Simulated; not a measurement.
# Y2BaNiO5, r2SCAN: a self-consistent calculation at fixed positions

Program: an electronic-structure code (development build), plane waves with its own PAW datasets. The cell is a slab in vacuum. It was generated, and needn't be a real material.

## Input

Lengths are in Å, energies in eV and positions fractional. Keys for the starting density, mixing and convergence are left out.

```yaml
crystal:
  lattice:
    - [3.849912, 0.0, 0.0]
    - [-0.066145, -5.873489, 0.0]
    - [0.0, 0.0, 21.72011603]
  atoms:
    - { symbol: "Y", position: [0.2612, 0.240172, 0.39134229] }
    - { symbol: "Y", position: [0.247345, 0.227121, 0.60865771] }
    - { symbol: Ba, position: [0.274168, 0.745632, 0.49948109] }
    - { symbol: Ni, position: [0.754716, 0.225504, 0.49608549] }
    - { symbol: O, position: [0.741817, 0.998136, 0.5768169] }
    - { symbol: O, position: [0.761373, 0.483012, 0.57786297] }
    - { symbol: O, position: [0.76525, 0.497218, 0.41453239] }
    - { symbol: O, position: [0.755878, 0.012006, 0.42018926] }
    - { symbol: O, position: [0.261553, 0.242577, 0.49704163] }
kpoints:
  mp_grid: { grid: [5, 3, 1], shift: [0.5, 0.5, 0.0] }
magnetization:
  spin_polarized: true
scf:
  occupations: { method: methfessel_paxton, width: 0.1118 }
hamiltonian:
  pseudopotentials: { kind: paw }
  xc: r2scan
efield:
  axis: 3
  dipole_correction: true
basis:
  ecutwfc: 500
```

## Result

- Free energy: -22379.0786 eV per cell, -2486.5643 eV per atom (its zero depends on the PAW datasets)
- Energy extrapolated to zero smearing: -22379.0775 eV per cell
- Valence electrons: 80
- k-points at the start of the run: 8
- Spin: collinear
- Total spin moment of the cell: about 1.6 μB

Electrons near each atom are the smooth valence density's integral over a sphere (radii in Å: Y 1.40, Ba 1.40, Ni 1.38, O 0.95). The spheres may overlap, only waves up to 11 Å⁻¹ are summed, and the values aren't ionic charges. The spin moments are the program's own, from other spheres that don't overlap.

| Atom | Electrons | Spin moment, μB |
|---|---|---|
| Y 1 | 8.74 | -0.01 |
| Y 2 | 8.67 | -0.01 |
| Ba 3 | 7.32 | 0.00 |
| Ni 4 | 17.76 | 1.43 |
| O 5 | 5.59 | 0.07 |
| O 6 | 5.53 | 0.06 |
| O 7 | 5.53 | 0.09 |
| O 8 | 5.61 | 0.05 |
| O 9 | 5.76 | 0.04 |

Long-wave Fourier components of the smooth valence density, as its integral over the cell times exp(-iG·r), in electrons:

| h k l | d, Å | Re | Im |
|---|---|---|---|
| 0 0 1 | 21.720 | -71.4 | -0.92 |
| 0 0 2 | 10.860 | 49.6 | 1.61 |
| 0 0 3 | 7.240 | -23.8 | -1.77 |
| 0 1 0 | 5.873 | 4.21 | -32.4 |
| 0 1 1 | 5.670 | -4.47 | 29.0 |
| 0 1 -1 | 5.670 | -3.44 | 27.9 |
| 0 0 4 | 5.430 | 3.55 | 1.42 |
| 0 1 2 | 5.166 | 4.33 | -19.6 |
| 0 1 -2 | 5.166 | 2.29 | -18.1 |
| 0 1 3 | 4.561 | -4.02 | 8.82 |
| 0 1 -3 | 4.561 | -1.08 | 8.06 |
| 0 0 5 | 4.344 | 5.62 | -0.92 |
| 0 1 4 | 3.987 | 3.74 | -1.77 |
| 0 1 -4 | 3.987 | 0.15 | -2.39 |

This state isn't known to be the ground state.
